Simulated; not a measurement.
# Sb2Na2Ti2O, PBE with spin-orbit coupling: a self-consistent calculation at fixed positions

Program: an electronic-structure code (development build), plane waves with its own PAW datasets. The cell matches entry 1521710 of the Crystallography Open Database, at 1.038 times its volume per atom.

## Input

Lengths are in Å, energies in eV and positions fractional. Keys for the starting density, mixing and convergence are left out.

```yaml
crystal:
  lattice:
    - [0.0, 4.20482, 0.0]
    - [4.20482, 0.0, 0.0]
    - [2.10241, 2.10241, -8.383073]
  atoms:
    - { symbol: Sb, position: [0.12149, 0.12149, 0.75702] }
    - { symbol: Sb, position: [0.87851, 0.87851, 0.24298] }
    - { symbol: Na, position: [0.3188, 0.3188, 0.3624] }
    - { symbol: Na, position: [0.6812, 0.6812, 0.6376] }
    - { symbol: Ti, position: [0.5, 0.0, 0.0], spin: 1, spin_axis: [0.23637, 0.23637, -0.94248] }
    - { symbol: Ti, position: [0.0, 0.5, 0.0], spin: 1, spin_axis: [0.23637, 0.23637, -0.94248] }
    - { symbol: O, position: [0.5, 0.5, 0.0] }
kpoints:
  mp_grid: { grid: [5, 5, 2], shift: [0.5, 0.5, 0.0] }
magnetization:
  noncollinear: true
  spin_orbit: true
scf:
  occupations: { method: gaussian, width: 0.1657 }
hamiltonian:
  pseudopotentials: { kind: paw_fr }
  xc: pbe
basis:
  ecutwfc: 420
```

## Result

- Free energy: -21518.7632 eV per cell, -3074.1090 eV per atom (its zero depends on the PAW datasets)
- Energy extrapolated to zero smearing: -21518.7390 eV per cell
- Valence electrons: 78
- k-points at the start of the run: 18
- Spin: spinor wavefunctions
- Total spin moment of the cell: about (0.0, 0.0, -0.1) μB

Electrons near each atom are the smooth valence density's integral over a sphere (radii in Å: Sb 1.40, Na 1.40, Ti 1.40, O 0.95). The spheres may overlap, only waves up to 11 Å⁻¹ are summed, and the values aren't ionic charges. The spin moments are the program's own, under a smooth weight round each atom that overlaps its neighbours', so an atom can show some of a neighbour's spin and they needn't add up to the total.

| Atom | Electrons | Spin moment (x, y, z), μB |
|---|---|---|
| Sb 1 | 13.25 | 0.00, 0.00, 0.00 |
| Sb 2 | 13.25 | 0.00, 0.00, 0.00 |
| Na 3 | 8.28 | 0.00, 0.00, 0.00 |
| Na 4 | 8.28 | 0.00, 0.00, 0.00 |
| Ti 5 | 10.94 | 0.01, 0.01, -0.04 |
| Ti 6 | 10.94 | 0.01, 0.01, -0.04 |
| O 7 | 5.68 | 0.00, 0.00, 0.00 |

Long-wave Fourier components of the smooth valence density, as its integral over the cell times exp(-iG·r), in electrons:

| h k l | d, Å | Re | Im |
|---|---|---|---|
| 0 0 1 | 8.383 | 18.2 | 0.00 |
| 0 0 2 | 4.191 | -1.64 | 0.00 |
| 0 1 0 | 4.079 | 4.72 | 0.00 |
| 0 1 1 | 4.079 | 4.72 | 0.00 |
| 1 0 0 | 4.079 | 4.72 | 0.00 |
| 1 0 1 | 4.079 | 4.72 | 0.00 |
| 0 1 2 | 3.360 | -4.17 | 0.00 |
| 0 1 -1 | 3.360 | -4.17 | 0.00 |
| 1 0 2 | 3.360 | -4.17 | 0.00 |
| 1 0 -1 | 3.360 | -4.17 | 0.00 |
| 1 1 1 | 2.973 | 20.9 | 0.00 |
| 1 -1 0 | 2.973 | 20.9 | 0.00 |
| 1 1 0 | 2.802 | -17.1 | 0.00 |
| 1 1 2 | 2.802 | -17.1 | 0.00 |

This state isn't known to be the ground state.
